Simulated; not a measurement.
# Rb2NaF6Ti, a composed functional: a self-consistent calculation at fixed positions

Program: an electronic-structure code (development build), plane waves with its own PAW datasets. The cell is a known structure type with other elements put in, at an estimated volume. It was generated, and needn't be a real material.

## Input

Lengths are in Å, energies in eV and positions fractional. Keys for the starting density, mixing and convergence are left out.

```yaml
crystal:
  lattice:
    - [0.0, 4.348512, 4.348512]
    - [4.348512, 0.0, 4.348512]
    - [4.348512, 4.348512, 0.0]
  atoms:
    - { symbol: Rb, position: [0.25, 0.25, 0.25] }
    - { symbol: Rb, position: [0.75, 0.75, 0.75] }
    - { symbol: Na, position: [0.5, 0.5, 0.5] }
    - { symbol: F, position: [0.78, 0.22, 0.22] }
    - { symbol: F, position: [0.22, 0.78, 0.22] }
    - { symbol: F, position: [0.22, 0.78, 0.78] }
    - { symbol: F, position: [0.78, 0.22, 0.78] }
    - { symbol: F, position: [0.22, 0.22, 0.78] }
    - { symbol: F, position: [0.78, 0.78, 0.22] }
    - { symbol: Ti, position: [0.0, 0.0, 0.0] }
kpoints:
  mp_grid: { grid: [2, 2, 2], shift: [0, 0, 0] }
magnetization:
  spin_polarized: false
scf:
  occupations: { method: fermi_dirac, width: 0.0149 }
hamiltonian:
  pseudopotentials: { kind: paw }
  xc:
    exchange: pbe
    correlation: pbe
    exx: [{ coeff: 0.271, omega: 1.072 }, { coeff: 0.132 }]
basis:
  ecutwfc: 420
```

## Result

The hybrid ran on the mesh above. Its free energy and density were then corrected to a 4×4×4 mesh, by adding the change that a PBE run showed between the two meshes.

- Free energy: -15386.4422 eV per cell, -1538.6442 eV per atom (its zero depends on the PAW datasets)
- Valence electrons: 81
- k-points at the start of the run: 3
- Spin: not polarised

Electrons near each atom are the smooth valence density's integral over a sphere (radii in Å: Rb 1.40, Na 1.40, F 0.96, Ti 1.40). The spheres may overlap, only waves up to 11 Å⁻¹ are summed, and the values aren't ionic charges.

| Atom | Electrons |
|---|---|
| Rb 1 | 7.45 |
| Rb 2 | 7.45 |
| Na 3 | 8.24 |
| F 4 | 6.78 |
| F 5 | 6.78 |
| F 6 | 6.78 |
| F 7 | 6.78 |
| F 8 | 6.78 |
| F 9 | 6.78 |
| Ti 10 | 12.15 |

Long-wave Fourier components of the smooth valence density, as its integral over the cell times exp(-iG·r), in electrons:

| h k l | d, Å | Re | Im |
|---|---|---|---|
| 0 0 1 | 5.021 | 9.13 | 0.00 |
| 0 1 0 | 5.021 | 9.13 | 0.00 |
| 1 0 0 | 5.021 | 9.13 | 0.00 |
| 1 1 1 | 5.021 | 9.13 | 0.00 |
| 0 1 1 | 4.348 | 18.2 | 0.00 |
| 1 0 1 | 4.348 | 18.2 | 0.00 |
| 1 1 0 | 4.348 | 18.2 | 0.00 |
| 1 2 1 | 3.075 | 13.0 | 0.00 |
| 2 1 1 | 3.075 | 13.0 | 0.00 |
| 0 1 -1 | 3.075 | 13.0 | 0.00 |
| 1 0 -1 | 3.075 | 13.0 | 0.00 |
| 1 1 2 | 3.075 | 13.0 | 0.00 |
| 1 -1 0 | 3.075 | 13.0 | 0.00 |
| 0 1 2 | 2.622 | -1.48 | 0.00 |

This state isn't known to be the ground state.
